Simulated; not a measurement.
# NiS4Cu2Ge, PBE: a self-consistent calculation at fixed positions

Program: an electronic-structure code (development build), plane waves with its own PAW datasets. The cell is a known structure type with other elements put in, then strained and with its atoms displaced. It was generated, and needn't be a real material.

## Input

Lengths are in Å, energies in eV and positions fractional. Keys for the starting density, mixing and convergence are left out.

```yaml
crystal:
  lattice:
    - [-0.000603, 5.434052, 0.048599]
    - [5.483313, -0.000603, -0.08115]
    - [2.821581, 2.668678, -5.267455]
  atoms:
    - { symbol: Ni, position: [0.993888, 0.001262, 0.000935] }
    - { symbol: S, position: [0.394831, 0.397885, 0.722918] }
    - { symbol: S, position: [0.602425, 0.117247, 0.257467] }
    - { symbol: S, position: [0.874685, 0.871693, 0.735745] }
    - { symbol: S, position: [0.113473, 0.619875, 0.25801] }
    - { symbol: Cu, position: [0.746375, 0.243459, 0.502184] }
    - { symbol: Cu, position: [0.248193, 0.747234, 0.504851] }
    - { symbol: Ge, position: [0.506663, 0.500966, 0.987577] }
kpoints:
  mp_grid: { grid: [4, 4, 4], shift: [0.5, 0.5, 0.0] }
magnetization:
  spin_polarized: false
scf:
  occupations: { method: fermi_dirac }
  lower_state_search: "off"
hamiltonian:
  pseudopotentials: { kind: paw }
  xc: pbe
basis:
  ecutwfc: 420
```

## Result

- Free energy: -26995.3247 eV per cell, -3374.4156 eV per atom (its zero depends on the PAW datasets)
- Energy extrapolated to zero smearing: -26995.2108 eV per cell
- Valence electrons: 94
- k-points at the start of the run: 32
- Spin: not polarised

Electrons near each atom are the smooth valence density's integral over a sphere (radii in Å: Ni 1.38, S 1.32, Cu 1.40, Ge 1.40). The spheres may overlap, only waves up to 11 Å⁻¹ are summed, and the values aren't ionic charges.

| Atom | Electrons |
|---|---|
| Ni 1 | 17.39 |
| S 2 | 5.42 |
| S 3 | 5.40 |
| S 4 | 5.41 |
| S 5 | 5.33 |
| Cu 6 | 18.74 |
| Cu 7 | 18.85 |
| Ge 8 | 13.05 |

Long-wave Fourier components of the smooth valence density, as its integral over the cell times exp(-iG·r), in electrons:

| h k l | d, Å | Re | Im |
|---|---|---|---|
| 0 0 1 | 5.249 | -7.84 | 1.50 |
| 0 1 1 | 4.920 | 3.41 | -1.40 |
| 1 0 0 | 4.861 | 3.49 | 1.27 |
| 0 1 0 | 4.800 | 4.22 | 0.56 |
| 1 0 1 | 4.790 | 4.35 | 0.14 |
| 1 1 1 | 3.859 | -6.22 | 0.59 |
| 1 -1 0 | 3.858 | -6.23 | 0.21 |
| 1 -1 -1 | 3.161 | 53.3 | -11.3 |
| 1 1 2 | 3.122 | 54.1 | -9.67 |
| 1 1 0 | 3.097 | 52.7 | 12.1 |
| 1 -1 1 | 3.060 | 51.9 | 10.6 |
| 0 1 2 | 2.990 | 4.95 | -1.75 |
| 1 0 -1 | 2.966 | 4.58 | 1.92 |
| 1 0 2 | 2.918 | 3.53 | -0.52 |

This state isn't known to be the ground state.
